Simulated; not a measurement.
# Ca2H2Br2, PBE0: a self-consistent calculation at fixed positions

Program: an electronic-structure code (development build), plane waves with its own PAW datasets. The cell is strained, with displaced atoms. It was generated, and needn't be a real material.

## Input

Lengths are in Å, energies in eV and positions fractional. Keys for the starting density, mixing and convergence are left out.

```yaml
crystal:
  lattice:
    - [3.721749, -0.026058, 0.018819]
    - [-0.026058, 3.599567, 0.214984]
    - [0.038589, 0.440835, 7.957469]
  atoms:
    - { symbol: Ca, position: [0.956219, 0.502555, 0.114516] }
    - { symbol: Ca, position: [0.518426, 0.995627, 0.85077] }
    - { symbol: H, position: [0.016619, 0.985848, 0.996963] }
    - { symbol: H, position: [0.539539, 0.537916, 0.003857] }
    - { symbol: Br, position: [0.969043, 0.545274, 0.672514] }
    - { symbol: Br, position: [0.467848, 0.01551, 0.317463] }
kpoints:
  mp_grid: { grid: [3, 3, 2], shift: [0, 0, 0] }
magnetization:
  spin_polarized: false
scf:
  occupations: { method: fermi_dirac, width: 0.0536 }
hamiltonian:
  pseudopotentials: { kind: paw }
  xc: pbe0
basis:
  ecutwfc: 420
```

## Result

The hybrid ran on the mesh above. Its free energy and density were then corrected to a 5×5×3 mesh, by adding the change that a PBE run showed between the two meshes.

- Free energy: -9244.4193 eV per cell, -1540.7366 eV per atom (its zero depends on the PAW datasets)
- Valence electrons: 36
- k-points at the start of the run: 10
- Spin: not polarised

Electrons near each atom are the smooth valence density's integral over a sphere (radii in Å: Ca 1.40, H 0.66, Br 1.40). The spheres may overlap, only waves up to 11 Å⁻¹ are summed, and the values aren't ionic charges.

| Atom | Electrons |
|---|---|
| Ca 1 | 8.69 |
| Ca 2 | 8.59 |
| H 3 | 0.75 |
| H 4 | 0.78 |
| Br 5 | 6.17 |
| Br 6 | 6.15 |

Long-wave Fourier components of the smooth valence density, as its integral over the cell times exp(-iG·r), in electrons:

| h k l | d, Å | Re | Im |
|---|---|---|---|
| 0 0 1 | 7.917 | 8.49 | 1.08 |
| 0 0 2 | 3.958 | -4.51 | -0.54 |
| 1 0 0 | 3.721 | -0.18 | 2.67 |
| 0 1 0 | 3.582 | 0.15 | 1.25 |
| 0 1 1 | 3.414 | -2.15 | 2.94 |
| 1 0 1 | 3.382 | -0.08 | -0.74 |
| 1 0 -1 | 3.353 | 1.41 | 4.32 |
| 0 1 -1 | 3.131 | 0.35 | -2.84 |
| 0 1 2 | 2.822 | -1.88 | 14.4 |
| 1 0 2 | 2.727 | 3.97 | -13.3 |
| 1 0 -2 | 2.696 | 0.88 | 13.4 |
| 0 0 3 | 2.639 | -1.89 | -2.20 |
| 1 -1 0 | 2.600 | -11.9 | -2.41 |
| 1 1 0 | 2.561 | -12.1 | -1.21 |

This state isn't known to be the ground state.
